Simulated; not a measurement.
# Sr2Cu2O4, r2SCAN +U: a self-consistent calculation at fixed positions

Program: an electronic-structure code (development build), plane waves with its own PAW datasets. The cell is a known structure type with other elements put in, at an estimated volume. It was generated, and needn't be a real material.

## Input

Lengths are in Å, energies in eV and positions fractional. Keys for the starting density, mixing and convergence are left out.

```yaml
crystal:
  lattice:
    - [4.01543384, 0.0, 0.0]
    - [0.0, 8.03086769, 0.0]
    - [0.0, 0.0, 3.49602276]
  atoms:
    - { symbol: Sr, position: [0.5, 0.25, 0.5] }
    - { symbol: Sr, position: [0.5, 0.75, 0.5] }
    - { symbol: Cu, position: [0.0, 0.0, 0.0], spin: 1.0 }
    - { symbol: Cu, position: [0.0, 0.5, 0.0], spin: -1.0 }
    - { symbol: O, position: [0.5, 0.0, 0.0] }
    - { symbol: O, position: [0.5, 0.5, 0.0] }
    - { symbol: O, position: [0.0, 0.25, 0.0] }
    - { symbol: O, position: [0.0, 0.75, 0.0] }
kpoints:
  mp_grid: { grid: [5, 3, 5], shift: [0.5, 0.5, 0.5] }
magnetization:
  spin_polarized: true
scf:
  occupations: { method: fermi_dirac, width: 0.0123 }
hamiltonian:
  pseudopotentials: { kind: paw }
  xc: r2scan
  hubbard:
    projectors: all-electron-ortho-atomic
    sites: [{ species: Cu, l: d, u_eff: 4.45 }]
basis:
  ecutwfc: 500
```

## Result

- Free energy: -22650.1281 eV per cell, -2831.2660 eV per atom (its zero depends on the PAW datasets)
- Energy extrapolated to zero smearing: -22650.1281 eV per cell
- Valence electrons: 82
- k-points at the start of the run: 18
- Spin: collinear
- Total spin moment of the cell: about 0.0 μB

Electrons near each atom are the smooth valence density's integral over a sphere (radii in Å: Sr 1.40, Cu 1.40, O 0.95). The spheres may overlap, only waves up to 11 Å⁻¹ are summed, and the values aren't ionic charges. The spin moments are the program's own, from other spheres that don't overlap.

| Atom | Electrons | Spin moment, μB |
|---|---|---|
| Sr 1 | 8.07 | 0.00 |
| Sr 2 | 8.07 | 0.00 |
| Cu 3 | 18.69 | 0.61 |
| Cu 4 | 18.69 | -0.61 |
| O 5 | 5.68 | 0.12 |
| O 6 | 5.68 | -0.12 |
| O 7 | 5.67 | 0.00 |
| O 8 | 5.67 | 0.00 |

Long-wave Fourier components of the smooth valence density, as its integral over the cell times exp(-iG·r), in electrons:

| h k l | d, Å | Re | Im |
|---|---|---|---|
| 0 2 0 | 4.015 | 19.5 | 0.00 |
| 1 0 0 | 4.015 | 19.5 | 0.00 |
| 0 0 1 | 3.496 | 39.6 | 0.00 |
| 1 2 0 | 2.839 | 19.3 | 0.00 |
| 1 -2 0 | 2.839 | 19.3 | 0.00 |
| 0 2 1 | 2.637 | 35.0 | 0.00 |
| 0 2 -1 | 2.637 | 35.0 | 0.00 |
| 1 0 1 | 2.637 | 35.0 | 0.00 |
| 1 0 -1 | 2.637 | 35.0 | 0.00 |
| 1 2 1 | 2.204 | 4.99 | 0.00 |
| 1 2 -1 | 2.204 | 4.99 | 0.00 |
| 1 -2 1 | 2.204 | 4.99 | 0.00 |
| 1 -2 -1 | 2.204 | 4.99 | 0.00 |
| 0 4 0 | 2.008 | 39.7 | 0.00 |

This state isn't known to be the ground state.
